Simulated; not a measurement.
# Pd5Nd, PBE: a self-consistent calculation at fixed positions

Program: an electronic-structure code (development build), plane waves with its own PAW datasets. The cell is a known structure type with other elements put in, at an estimated volume. It was generated, and needn't be a real material.

## Input

Lengths are in Å, energies in eV and positions fractional. Keys for the starting density, mixing and convergence are left out.

```yaml
crystal:
  lattice:
    - [5.153934, 0.0, 0.0]
    - [-2.576967, 4.46344, 0.0]
    - [0.0, 0.0, 4.228703]
  atoms:
    - { symbol: Pd, position: [0.3333, 0.6667, 0.0] }
    - { symbol: Pd, position: [0.6666, 0.3333, 0.0] }
    - { symbol: Nd, position: [0.0, 0.0, 0.0] }
    - { symbol: Pd, position: [0.5, 0.0, 0.5] }
    - { symbol: Pd, position: [0.5, 0.5, 0.5] }
    - { symbol: Pd, position: [0.0, 0.5, 0.5] }
kpoints:
  mp_grid: { grid: [4, 4, 4], shift: [0.0, 0.0, 0.0] }
magnetization:
  spin_polarized: false
scf:
  occupations: { method: fermi_dirac }
  lower_state_search: "off"
hamiltonian:
  pseudopotentials: { kind: paw }
  xc: pbe
basis:
  ecutwfc: 420
```

## Result

- Free energy: -42195.8255 eV per cell, -7032.6376 eV per atom (its zero depends on the PAW datasets)
- Energy extrapolated to zero smearing: -42195.4710 eV per cell
- Valence electrons: 104
- k-points at the start of the run: 21
- Spin: not polarised

Electrons near each atom are the smooth valence density's integral over a sphere (radii in Å: Pd 1.40, Nd 1.40). The spheres may overlap, only waves up to 11 Å⁻¹ are summed, and the values aren't ionic charges.

| Atom | Electrons |
|---|---|
| Pd 1 | 17.64 |
| Pd 2 | 17.64 |
| Nd 3 | 11.55 |
| Pd 4 | 17.66 |
| Pd 5 | 17.67 |
| Pd 6 | 17.67 |

Long-wave Fourier components of the smooth valence density, as the integral over the cell of the density times exp(-iG·r), in electrons:

| h k l | d, Å | Re | Im |
|---|---|---|---|
| 0 1 0 | 4.463 | -19.7 | 0.00 |
| 1 0 0 | 4.463 | -19.7 | 0.00 |
| 1 -1 0 | 4.463 | -19.7 | 0.00 |
| 0 0 1 | 4.229 | -5.07 | 0.00 |
| 0 1 1 | 3.070 | 6.71 | 0.00 |
| 0 1 -1 | 3.070 | 6.71 | 0.00 |
| 1 0 1 | 3.070 | 6.71 | 0.00 |
| 1 0 -1 | 3.070 | 6.71 | 0.00 |
| 1 -1 1 | 3.070 | 6.71 | 0.00 |
| 1 -1 -1 | 3.070 | 6.71 | 0.00 |
| 1 1 0 | 2.577 | 15.2 | 0.01 |
| 1 -2 0 | 2.577 | 15.2 | 0.01 |
| 2 -1 0 | 2.577 | 15.2 | 0.01 |
| 0 2 0 | 2.232 | 21.1 | 0.00 |

This state isn't known to be the ground state. Spin polarisation was switched off, and a magnetic state may lie much lower.
